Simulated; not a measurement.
# Ca3V2O8, RPBE: a self-consistent calculation at fixed positions

Program: an electronic-structure code (development build), plane waves with its own PAW datasets. The cell is strained, with displaced atoms. It was generated, and needn't be a real material.

## Input

Lengths are in Å, energies in eV and positions fractional. Keys for the starting density, mixing and convergence are left out.

```yaml
crystal:
  lattice:
    - [4.82440185, 2.70998109, -0.00141889]
    - [4.84041184, -2.73848236, -0.00033697]
    - [3.20361885, -0.0081887, -6.25172041]
  atoms:
    - { symbol: Ca, position: [0.99597902, 0.99973249, 0.00636691] }
    - { symbol: Ca, position: [0.8232729, 0.77635726, 0.61370554] }
    - { symbol: Ca, position: [0.22838868, 0.21689273, 0.37858908] }
    - { symbol: V, position: [0.60006118, 0.58137265, 0.22309214] }
    - { symbol: V, position: [0.4069227, 0.41845757, 0.78098143] }
    - { symbol: O, position: [0.72738817, 0.74728682, 0.29492668] }
    - { symbol: O, position: [0.26362384, 0.27353932, 0.7126139] }
    - { symbol: O, position: [0.6697918, 0.67782358, 0.95587082] }
    - { symbol: O, position: [0.34072356, 0.31558954, 0.0416466] }
    - { symbol: O, position: [0.78630664, 0.24130095, 0.68537859] }
    - { symbol: O, position: [0.7692916, 0.20405702, 0.30483862] }
    - { symbol: O, position: [0.20865143, 0.74652019, 0.31479709] }
    - { symbol: O, position: [0.25839037, 0.76773362, 0.69521646] }
kpoints:
  mp_grid: { grid: [4, 4, 3], shift: [0.5, 0.0, 0.0] }
magnetization:
  spin_polarized: false
scf:
  occupations: { method: gaussian, width: 0.0925 }
hamiltonian:
  pseudopotentials: { kind: paw }
  xc: rpbe
basis:
  ecutwfc: 420
```

## Result

- Free energy: -15866.4489 eV per cell, -1220.4961 eV per atom (its zero depends on the PAW datasets)
- Energy extrapolated to zero smearing: -15866.4489 eV per cell
- Valence electrons: 104
- k-points at the start of the run: 24
- Spin: not polarised

Electrons near each atom are the smooth valence density's integral over a sphere (radii in Å: Ca 1.40, V 1.40, O 0.95). The spheres may overlap, only waves up to 11 Å⁻¹ are summed, and the values aren't ionic charges.

| Atom | Electrons |
|---|---|
| Ca 1 | 8.43 |
| Ca 2 | 8.54 |
| Ca 3 | 8.51 |
| V 4 | 14.65 |
| V 5 | 15.61 |
| O 6 | 5.74 |
| O 7 | 5.78 |
| O 8 | 5.77 |
| O 9 | 5.84 |
| O 10 | 5.71 |
| O 11 | 5.72 |
| O 12 | 5.70 |
| O 13 | 5.83 |

Long-wave Fourier components of the smooth valence density, as its integral over the cell times exp(-iG·r), in electrons:

| h k l | d, Å | Re | Im |
|---|---|---|---|
| 0 0 1 | 6.251 | -0.20 | -0.49 |
| 1 1 1 | 4.676 | -10.9 | -0.24 |
| 0 1 0 | 4.614 | -10.9 | 0.16 |
| 1 0 0 | 4.591 | -8.96 | 0.00 |
| 1 1 0 | 4.300 | 7.80 | 2.88 |
| 0 1 1 | 4.240 | 5.04 | -2.57 |
| 1 0 1 | 4.224 | 5.29 | 0.51 |
| 1 1 2 | 3.360 | -9.93 | -1.38 |
| 0 1 -1 | 3.342 | -10.1 | 0.83 |
| 1 0 -1 | 3.333 | -14.2 | 0.08 |
| 0 0 2 | 3.126 | -22.6 | 0.46 |
| 1 1 -1 | 2.967 | 19.2 | -1.76 |
| 0 1 2 | 2.943 | 18.9 | 0.23 |
| 1 0 2 | 2.938 | 19.5 | -1.50 |

This state isn't known to be the ground state.
